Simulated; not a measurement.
# NNa3PrCY3, r2SCAN: a self-consistent calculation at fixed positions

Program: an electronic-structure code (development build), plane waves with its own PAW datasets. The cell is a stack of two films. It was generated, and needn't be a real material.

## Input

Lengths are in Å, energies in eV and positions fractional. Keys for the starting density, mixing and convergence are left out.

```yaml
crystal:
  lattice:
    - [4.913994, 0.057836, -0.00749]
    - [-0.057836, -4.938488, -0.059469]
    - [-0.015884, 0.126123, 10.632873]
  atoms:
    - { symbol: "N", position: [0.780943, 0.05836, 0.323029] }
    - { symbol: Na, position: [0.286269, 0.024917, 0.303038] }
    - { symbol: Na, position: [0.811287, 0.049998, 0.105784] }
    - { symbol: Na, position: [0.841369, 0.559159, 0.343442] }
    - { symbol: Pr, position: [0.075053, 0.404872, 0.85281] }
    - { symbol: C, position: [0.561831, 0.94215, 0.610598] }
    - { symbol: "Y", position: [0.615105, 0.867245, 0.862658] }
    - { symbol: "Y", position: [0.575168, 0.407309, 0.614122] }
    - { symbol: "Y", position: [0.080211, 0.928496, 0.640972] }
kpoints:
  mp_grid: { grid: [4, 4, 2], shift: [0.5, 0.5, 0.0] }
magnetization:
  spin_polarized: false
scf:
  occupations: { method: fermi_dirac, width: 0.0498 }
  lower_state_search: standard
hamiltonian:
  pseudopotentials: { kind: paw }
  xc: r2scan
basis:
  ecutwfc: 500
```

## Result

- Free energy: -23623.8332 eV per cell, -2624.8704 eV per atom (its zero depends on the PAW datasets)
- Energy extrapolated to zero smearing: -23623.7496 eV per cell
- Valence electrons: 82
- k-points at the start of the run: 16
- Spin: not polarised

Electrons near each atom are the smooth valence density's integral over a sphere (radii in Å: N 1.02, Na 1.40, Pr 1.40, C 1.06, Y 1.40). The spheres may overlap, only waves up to 11 Å⁻¹ are summed, and the values aren't ionic charges.

| Atom | Electrons |
|---|---|
| N 1 | 4.45 |
| Na 2 | 8.29 |
| Na 3 | 8.37 |
| Na 4 | 8.29 |
| Pr 5 | 10.48 |
| C 6 | 3.57 |
| Y 7 | 8.89 |
| Y 8 | 8.92 |
| Y 9 | 8.94 |

Long-wave Fourier components of the smooth valence density, as its integral over the cell times exp(-iG·r), in electrons:

| h k l | d, Å | Re | Im |
|---|---|---|---|
| 0 0 1 | 10.630 | -6.31 | 9.29 |
| 0 0 2 | 5.315 | -14.3 | 5.79 |
| 0 1 0 | 4.936 | 13.8 | -1.45 |
| 1 0 0 | 4.913 | 5.20 | 13.0 |
| 0 1 -1 | 4.519 | 4.99 | 6.85 |
| 1 0 -1 | 4.466 | -1.46 | 5.88 |
| 1 0 1 | 4.454 | 10.0 | -1.67 |
| 0 1 1 | 4.437 | -0.40 | -9.59 |
| 0 1 -2 | 3.661 | -0.76 | 9.37 |
| 1 0 -2 | 3.614 | -5.23 | -1.16 |
| 1 0 2 | 3.602 | -1.57 | 8.42 |
| 0 1 2 | 3.575 | -7.15 | -9.83 |
| 0 0 3 | 3.543 | 12.7 | 13.0 |
| 1 -1 0 | 3.524 | -0.95 | 0.42 |

This state isn't known to be the ground state.
